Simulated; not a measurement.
# CdNi3N, a composed functional: a self-consistent calculation at fixed positions

Program: an electronic-structure code (development build), plane waves with its own PAW datasets. The cell matches entry 1563188 of the Crystallography Open Database, at 1.031 times its volume per atom.

## Input

Lengths are in Å, energies in eV and positions fractional. Keys for the starting density, mixing and convergence are left out.

```yaml
crystal:
  lattice:
    - [3.887238, 0.0, 0.0]
    - [0.0, 3.887238, 0.0]
    - [0.0, 0.0, 3.887238]
  atoms:
    - { symbol: Cd, position: [0.0, 0.0, 0.0], spin: 0.0 }
    - { symbol: Ni, position: [0.0, 0.5, 0.5], spin: 2.0 }
    - { symbol: Ni, position: [0.5, 0.0, 0.5], spin: 2.0 }
    - { symbol: Ni, position: [0.5, 0.5, 0.0], spin: 2.0 }
    - { symbol: "N", position: [0.5, 0.5, 0.5], spin: 0.0 }
kpoints:
  mp_grid: { grid: [5, 5, 5], shift: [0, 0, 0] }
magnetization:
  spin_polarized: true
scf:
  occupations: { method: fermi_dirac }
hamiltonian:
  pseudopotentials: { kind: paw }
  xc: { exchange: pbesol, correlation: pbesol, exx: { coeff: 0.283 } }
basis:
  ecutwfc: 420
```

## Result

- Free energy: -26033.4090 eV per cell, -5206.6818 eV per atom (its zero depends on the PAW datasets)
- Energy extrapolated to zero smearing: -26033.4018 eV per cell
- Valence electrons: 79
- k-points at the start of the run: 10
- Spin: collinear
- Total spin moment of the cell: about 1.3 μB

Electrons near each atom are the smooth valence density's integral over a sphere (radii in Å: Cd 1.40, Ni 1.38, N 1.02). The spheres may overlap, only waves up to 11 Å⁻¹ are summed, and the values aren't ionic charges. The spin moments are the program's own, from other spheres that don't overlap.

| Atom | Electrons | Spin moment, μB |
|---|---|---|
| Cd 1 | 18.89 | -0.04 |
| Ni 2 | 18.02 | 0.54 |
| Ni 3 | 18.02 | 0.54 |
| Ni 4 | 18.02 | 0.54 |
| N 5 | 5.05 | -0.25 |

Long-wave Fourier components of the smooth valence density, as its integral over the cell times exp(-iG·r), in electrons:

| h k l | d, Å | Re | Im |
|---|---|---|---|
| 0 0 1 | 3.887 | -3.48 | 0.00 |
| 0 1 0 | 3.887 | -3.48 | 0.00 |
| 1 0 0 | 3.887 | -3.48 | 0.00 |
| 0 1 1 | 2.749 | 2.63 | 0.00 |
| 0 1 -1 | 2.749 | 2.63 | 0.00 |
| 1 0 1 | 2.749 | 2.63 | 0.00 |
| 1 0 -1 | 2.749 | 2.63 | 0.00 |
| 1 1 0 | 2.749 | 2.63 | 0.00 |
| 1 -1 0 | 2.749 | 2.63 | 0.00 |
| 1 1 1 | 2.244 | 42.5 | 0.00 |
| 1 1 -1 | 2.244 | 42.5 | 0.00 |
| 1 -1 1 | 2.244 | 42.5 | 0.00 |
| 1 -1 -1 | 2.244 | 42.5 | 0.00 |
| 0 0 2 | 1.944 | 41.6 | 0.00 |

This state isn't known to be the ground state.
